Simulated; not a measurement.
# Ru4Ge4Lu4, a composed functional: a self-consistent calculation at fixed positions

Program: an electronic-structure code (development build), plane waves with its own PAW datasets. The cell matches entry 1521568 of the Crystallography Open Database, at 1.020 times its volume per atom.

## Input

Lengths are in Å, energies in eV and positions fractional. Keys for the starting density, mixing and convergence are left out.

```yaml
crystal:
  lattice:
    - [6.916793, 0.0, 0.0]
    - [0.0, 4.287385, 0.0]
    - [0.0, 0.0, 7.353686]
  atoms:
    - { symbol: Ru, position: [0.158, 0.25, 0.562] }
    - { symbol: Ru, position: [0.342, 0.75, 0.062] }
    - { symbol: Ru, position: [0.658, 0.25, 0.938] }
    - { symbol: Ru, position: [0.842, 0.75, 0.438] }
    - { symbol: Ge, position: [0.794, 0.25, 0.612] }
    - { symbol: Ge, position: [0.706, 0.75, 0.112] }
    - { symbol: Ge, position: [0.294, 0.25, 0.888] }
    - { symbol: Ge, position: [0.206, 0.75, 0.388] }
    - { symbol: Lu, position: [0.495, 0.25, 0.309] }
    - { symbol: Lu, position: [0.005, 0.75, 0.809] }
    - { symbol: Lu, position: [0.995, 0.25, 0.191] }
    - { symbol: Lu, position: [0.505, 0.75, 0.691] }
kpoints:
  mp_grid: { grid: [3, 4, 3], shift: [0.0, 0.0, 0.5] }
magnetization:
  spin_polarized: false
scf:
  occupations: { method: fermi_dirac }
  lower_state_search: "off"
hamiltonian:
  pseudopotentials: { kind: paw }
  xc: { exchange: rpw86, correlation: vwn5 }
basis:
  ecutwfc: 420
```

## Result

- Free energy: -100884.8444 eV per cell, -8407.0704 eV per atom (its zero depends on the PAW datasets)
- Energy extrapolated to zero smearing: -100884.7192 eV per cell
- Valence electrons: 220
- k-points at the start of the run: 12
- Spin: not polarised

Electrons near each atom are the smooth valence density's integral over a sphere (radii in Å: Ru 1.40, Ge 1.40, Lu 1.40). The spheres may overlap, only waves up to 11 Å⁻¹ are summed, and the values aren't ionic charges.

| Atom | Electrons |
|---|---|
| Ru 1 | 15.37 |
| Ru 2 | 15.37 |
| Ru 3 | 15.37 |
| Ru 4 | 15.37 |
| Ge 5 | 13.38 |
| Ge 6 | 13.38 |
| Ge 7 | 13.38 |
| Ge 8 | 13.38 |
| Lu 9 | 22.98 |
| Lu 10 | 22.98 |
| Lu 11 | 22.98 |
| Lu 12 | 22.98 |

Long-wave Fourier components of the smooth valence density, as its integral over the cell times exp(-iG·r), in electrons:

| h k l | d, Å | Re | Im |
|---|---|---|---|
| 1 0 1 | 5.038 | -5.96 | 0.00 |
| 1 0 -1 | 5.038 | -5.96 | 0.00 |
| 0 1 1 | 3.704 | -25.9 | 0.00 |
| 0 1 -1 | 3.704 | 25.9 | 0.00 |
| 0 0 2 | 3.677 | -16.9 | 0.00 |
| 2 0 0 | 3.458 | 20.5 | 0.00 |
| 1 1 1 | 3.265 | 3.49 | 0.00 |
| 1 1 -1 | 3.265 | 3.49 | 0.00 |
| 1 -1 1 | 3.265 | -3.49 | 0.00 |
| 1 -1 -1 | 3.265 | -3.49 | 0.00 |
| 1 0 2 | 3.247 | 15.6 | 0.00 |
| 1 0 -2 | 3.247 | -15.6 | 0.00 |
| 2 0 1 | 3.130 | 4.63 | 0.00 |
| 2 0 -1 | 3.130 | -4.63 | 0.00 |

This state isn't known to be the ground state.
